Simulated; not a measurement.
# Cr2Si6Ce, LDA: a self-consistent calculation at fixed positions

Program: an electronic-structure code (development build), plane waves with its own PAW datasets. The cell is a slab in vacuum. It was generated, and needn't be a real material.

## Input

Lengths are in Å, energies in eV and positions fractional. Keys for the starting density, mixing and convergence are left out.

```yaml
crystal:
  lattice:
    - [3.5887, 0.0, 0.0]
    - [-1.720118, -6.072318, 0.0]
    - [0.0, 0.0, 21.28840005]
  atoms:
    - { symbol: Cr, position: [0.219818, 0.146078, 0.40073197] }
    - { symbol: Cr, position: [0.92935, 0.720352, 0.47706006] }
    - { symbol: Si, position: [0.490454, 0.503909, 0.39927848] }
    - { symbol: Si, position: [0.795703, 0.34164, 0.48093114] }
    - { symbol: Si, position: [0.907709, 0.685556, 0.60072152] }
    - { symbol: Si, position: [0.65845, 0.948207, 0.55558305] }
    - { symbol: Si, position: [0.580006, 0.811294, 0.40640265] }
    - { symbol: Si, position: [0.649854, 0.006563, 0.47039938] }
    - { symbol: Ce, position: [0.336358, 0.339896, 0.59247098] }
kpoints:
  mp_grid: { grid: [5, 3, 1], shift: [0.0, 0.5, 0.0] }
magnetization:
  spin_polarized: false
scf:
  occupations: { method: fermi_dirac }
  lower_state_search: "off"
hamiltonian:
  pseudopotentials: { kind: paw }
  xc: lda
efield:
  axis: 3
  dipole_correction: true
  amplitude: -0.046
basis:
  ecutwfc: 420
```

## Result

- Free energy: -16683.6789 eV per cell, -1853.7421 eV per atom (its zero depends on the PAW datasets)
- Energy extrapolated to zero smearing: -16683.4590 eV per cell
- Valence electrons: 64
- k-points at the start of the run: 8
- Spin: not polarised

Electrons near each atom are the smooth valence density's integral over a sphere (radii in Å: Cr 1.40, Si 1.40, Ce 1.40). The spheres may overlap, only waves up to 11 Å⁻¹ are summed, and the values aren't ionic charges.

| Atom | Electrons |
|---|---|
| Cr 1 | 13.47 |
| Cr 2 | 13.99 |
| Si 3 | 3.99 |
| Si 4 | 3.86 |
| Si 5 | 3.41 |
| Si 6 | 3.94 |
| Si 7 | 4.69 |
| Si 8 | 5.15 |
| Ce 9 | 9.51 |

Long-wave Fourier components of the smooth valence density, as its integral over the cell times exp(-iG·r), in electrons:

| h k l | d, Å | Re | Im |
|---|---|---|---|
| 0 0 1 | 21.288 | -55.7 | -5.69 |
| 0 0 2 | 10.644 | 34.9 | 9.72 |
| 0 0 3 | 7.096 | -11.0 | -11.1 |
| 0 1 0 | 6.072 | 1.45 | -1.32 |
| 0 1 1 | 5.839 | -1.91 | -6.25 |
| 0 1 -1 | 5.839 | -0.65 | 5.11 |
| 0 0 4 | 5.322 | -6.75 | 10.0 |
| 0 1 2 | 5.274 | 1.03 | 14.4 |
| 0 1 -2 | 5.274 | 0.33 | -3.43 |
| 0 1 3 | 4.614 | 1.69 | -19.7 |
| 0 1 -3 | 4.614 | -0.78 | -2.96 |
| 0 0 5 | 4.258 | 13.7 | -7.43 |
| 0 1 4 | 4.002 | -5.75 | 20.2 |
| 0 1 -4 | 4.002 | 1.98 | 11.1 |

This state isn't known to be the ground state.
